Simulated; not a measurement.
# MnO3Pb, PBE: a self-consistent calculation at fixed positions

Program: an electronic-structure code (development build), plane waves with its own PAW datasets. The cell is a known structure type with other elements put in, at an estimated volume. It was generated, and needn't be a real material.

## Input

Lengths are in Å, energies in eV and positions fractional. Keys for the starting density, mixing and convergence are left out.

```yaml
crystal:
  lattice:
    - [3.84412704, 0.0, 0.0]
    - [0.0, 3.84412704, 0.0]
    - [0.0, 0.0, 3.84412704]
  atoms:
    - { symbol: Mn, position: [0.0, 0.0, 0.0], spin: 3.0 }
    - { symbol: O, position: [0.5, 0.0, 0.0] }
    - { symbol: O, position: [0.0, 0.5, 0.0] }
    - { symbol: O, position: [0.0, 0.0, 0.5] }
    - { symbol: Pb, position: [0.5, 0.5, 0.5] }
kpoints:
  mp_grid: { grid: [5, 5, 5], shift: [0.0, 0.0, 0.0] }
magnetization:
  spin_polarized: true
scf:
  occupations: { method: gaussian, width: 0.0646 }
hamiltonian:
  pseudopotentials: { kind: paw }
  xc: pbe
basis:
  ecutwfc: 420
```

## Result

- Free energy: -17506.9351 eV per cell, -3501.3870 eV per atom (its zero depends on the PAW datasets)
- Energy extrapolated to zero smearing: -17506.9327 eV per cell
- Valence electrons: 47
- k-points at the start of the run: 10
- Spin: collinear
- Total spin moment of the cell: about 3.0 μB

Electrons near each atom are the smooth valence density's integral over a sphere (radii in Å: Mn 1.40, O 0.95, Pb 1.40). The spheres may overlap, only waves up to 11 Å⁻¹ are summed, and the values aren't ionic charges. The spin moments are the program's own, from other spheres that don't overlap.

| Atom | Electrons | Spin moment, μB |
|---|---|---|
| Mn 1 | 15.59 | 2.51 |
| O 2 | 5.67 | 0.03 |
| O 3 | 5.67 | 0.03 |
| O 4 | 5.67 | 0.03 |
| Pb 5 | 11.80 | -0.01 |

Long-wave Fourier components of the smooth valence density, as the integral over the cell of the density times exp(-iG·r), in electrons:

| h k l | d, Å | Re | Im |
|---|---|---|---|
| 0 0 1 | 3.844 | 7.41 | 0.00 |
| 0 1 0 | 3.844 | 7.41 | 0.00 |
| 1 0 0 | 3.844 | 7.41 | 0.00 |
| 0 1 1 | 2.718 | 12.1 | 0.00 |
| 0 1 -1 | 2.718 | 12.1 | 0.00 |
| 1 0 1 | 2.718 | 12.1 | 0.00 |
| 1 0 -1 | 2.718 | 12.1 | 0.00 |
| 1 1 0 | 2.718 | 12.1 | 0.00 |
| 1 -1 0 | 2.718 | 12.1 | 0.00 |
| 1 1 1 | 2.219 | -7.22 | 0.00 |
| 1 1 -1 | 2.219 | -7.22 | 0.00 |
| 1 -1 1 | 2.219 | -7.22 | 0.00 |
| 1 -1 -1 | 2.219 | -7.22 | 0.00 |
| 0 0 2 | 1.922 | 19.6 | 0.00 |

This state isn't known to be the ground state.
